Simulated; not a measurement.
# Fe2F4, r2SCAN +U: a self-consistent calculation at fixed positions

Program: an electronic-structure code (development build), plane waves with its own PAW datasets. The cell is a known structure type with other elements put in, at an estimated volume. It was generated, and needn't be a real material.

## Input

Lengths are in Å, energies in eV and positions fractional. Keys for the starting density, mixing and convergence are left out.

```yaml
crystal:
  lattice:
    - [4.90574212, 0.0, 0.0]
    - [0.0, 4.90574212, 0.0]
    - [0.0, 0.0, 3.22479781]
  atoms:
    - { symbol: Fe, position: [0.0, 0.0, 0.0], spin: 4.0 }
    - { symbol: Fe, position: [0.5, 0.5, 0.5], spin: -4.0 }
    - { symbol: F, position: [0.304, 0.304, 0.0] }
    - { symbol: F, position: [0.696, 0.696, 0.0] }
    - { symbol: F, position: [0.804, 0.196, 0.5] }
    - { symbol: F, position: [0.196, 0.804, 0.5] }
kpoints:
  mp_grid: { grid: [4, 4, 6], shift: [0.0, 0.0, 0.0] }
magnetization:
  spin_polarized: true
scf:
  occupations: { method: fermi_dirac }
hamiltonian:
  pseudopotentials: { kind: paw }
  xc: r2scan
  hubbard:
    projectors: all-electron-ortho-atomic
    sites: [{ species: Fe, l: d, u_eff: 3.96 }]
basis:
  ecutwfc: 500
```

## Result

- Free energy: -12212.3689 eV per cell, -2035.3948 eV per atom (its zero depends on the PAW datasets)
- Energy extrapolated to zero smearing: -12212.3689 eV per cell
- Valence electrons: 60
- k-points at the start of the run: 28
- Spin: collinear
- Total spin moment of the cell: about 0.0 μB

Electrons near each atom are the smooth valence density's integral over a sphere (radii in Å: Fe 1.40, F 0.96). The spheres may overlap, only waves up to 11 Å⁻¹ are summed, and the values aren't ionic charges. The spin moments are the program's own, from other spheres that don't overlap.

| Atom | Electrons | Spin moment, μB |
|---|---|---|
| Fe 1 | 15.12 | 3.54 |
| Fe 2 | 15.12 | -3.54 |
| F 3 | 6.76 | -0.01 |
| F 4 | 6.76 | -0.01 |
| F 5 | 6.76 | 0.01 |
| F 6 | 6.76 | 0.01 |

Long-wave Fourier components of the smooth valence density, as its integral over the cell times exp(-iG·r), in electrons:

| h k l | d, Å | Re | Im |
|---|---|---|---|
| 1 1 0 | 3.469 | 26.7 | 0.00 |
| 1 -1 0 | 3.469 | 26.7 | 0.00 |
| 0 1 1 | 2.695 | 14.3 | 0.00 |
| 0 1 -1 | 2.695 | 14.3 | 0.00 |
| 1 0 1 | 2.695 | 14.3 | 0.00 |
| 1 0 -1 | 2.695 | 14.3 | 0.00 |
| 0 2 0 | 2.453 | 5.01 | 0.00 |
| 2 0 0 | 2.453 | 5.01 | 0.00 |
| 1 1 1 | 2.362 | -16.6 | 0.00 |
| 1 1 -1 | 2.362 | -16.6 | 0.00 |
| 1 -1 1 | 2.362 | 16.6 | 0.00 |
| 1 -1 -1 | 2.362 | 16.6 | 0.00 |
| 1 2 0 | 2.194 | 10.7 | 0.00 |
| 1 -2 0 | 2.194 | -10.7 | 0.00 |

This state isn't known to be the ground state.
